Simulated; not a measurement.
# Ba3MgTa2O9, PBE: a self-consistent calculation at fixed positions

Program: an electronic-structure code (development build), plane waves with its own PAW datasets. The cell matches entry 4000400 of the Crystallography Open Database, at 0.998 times its volume per atom.

## Input

Lengths are in Å, energies in eV and positions fractional. Keys for the starting density, mixing and convergence are left out.

```yaml
crystal:
  lattice:
    - [5.770431, 0.0, 0.0]
    - [-2.88521, 4.997339, 0.0]
    - [0.0, 0.0, 7.089559]
  atoms:
    - { symbol: Ba, position: [0.33333, 0.66667, 0.665] }
    - { symbol: Ba, position: [0.66667, 0.33333, 0.335] }
    - { symbol: Ba, position: [0.0, 0.0, 0.0] }
    - { symbol: Mg, position: [0.0, 0.0, 0.5] }
    - { symbol: Ta, position: [0.33333, 0.66667, 0.1776] }
    - { symbol: Ta, position: [0.66667, 0.33333, 0.8224] }
    - { symbol: O, position: [0.5, 0.0, 0.0] }
    - { symbol: O, position: [0.0, 0.5, 0.0] }
    - { symbol: O, position: [0.5, 0.5, 0.0] }
    - { symbol: O, position: [0.17082, 0.34164, 0.32515] }
    - { symbol: O, position: [0.65836, 0.82918, 0.32515] }
    - { symbol: O, position: [0.17082, 0.82918, 0.32515] }
    - { symbol: O, position: [0.34164, 0.17082, 0.67485] }
    - { symbol: O, position: [0.82918, 0.65836, 0.67485] }
    - { symbol: O, position: [0.82918, 0.17082, 0.67485] }
kpoints:
  mp_grid: { grid: [4, 4, 3], shift: [0.0, 0.0, 0.0] }
magnetization:
  spin_polarized: false
scf:
  occupations: { method: fermi_dirac }
  lower_state_search: "off"
hamiltonian:
  pseudopotentials: { kind: paw }
  xc: pbe
basis:
  ecutwfc: 420
```

## Result

- Free energy: -44766.7734 eV per cell, -2984.4516 eV per atom (its zero depends on the PAW datasets)
- Energy extrapolated to zero smearing: -44766.7734 eV per cell
- Valence electrons: 120
- k-points at the start of the run: 9
- Spin: not polarised

Electrons near each atom are the smooth valence density's integral over a sphere (radii in Å: Ba 1.40, Mg 1.40, Ta 1.40, O 0.95). The spheres may overlap, only waves up to 11 Å⁻¹ are summed, and the values aren't ionic charges.

| Atom | Electrons |
|---|---|
| Ba 1 | 7.41 |
| Ba 2 | 7.41 |
| Ba 3 | 7.41 |
| Mg 4 | 9.54 |
| Ta 5 | 11.92 |
| Ta 6 | 11.92 |
| O 7 | 5.74 |
| O 8 | 5.74 |
| O 9 | 5.74 |
| O 10 | 5.75 |
| O 11 | 5.75 |
| O 12 | 5.75 |
| O 13 | 5.75 |
| O 14 | 5.75 |
| O 15 | 5.75 |

Long-wave Fourier components of the smooth valence density, as its integral over the cell times exp(-iG·r), in electrons:

| h k l | d, Å | Re | Im |
|---|---|---|---|
| 0 0 1 | 7.090 | 2.02 | 0.00 |
| 1 0 0 | 4.997 | -2.12 | 0.00 |
| 0 1 0 | 4.997 | -2.12 | 0.00 |
| 1 -1 0 | 4.997 | -2.12 | 0.00 |
| 1 0 1 | 4.085 | -24.6 | 0.00 |
| 1 0 -1 | 4.085 | 3.03 | 0.00 |
| 0 1 1 | 4.085 | 3.03 | 0.00 |
| 0 1 -1 | 4.085 | -24.6 | 0.00 |
| 1 -1 1 | 4.085 | 3.03 | 0.00 |
| 1 -1 -1 | 4.085 | -24.6 | 0.00 |
| 0 0 2 | 3.545 | -4.24 | 0.00 |
| 1 0 2 | 2.891 | 2.35 | 0.00 |
| 1 0 -2 | 2.891 | 15.6 | 0.00 |
| 0 1 2 | 2.891 | 15.6 | 0.00 |

This state isn't known to be the ground state.
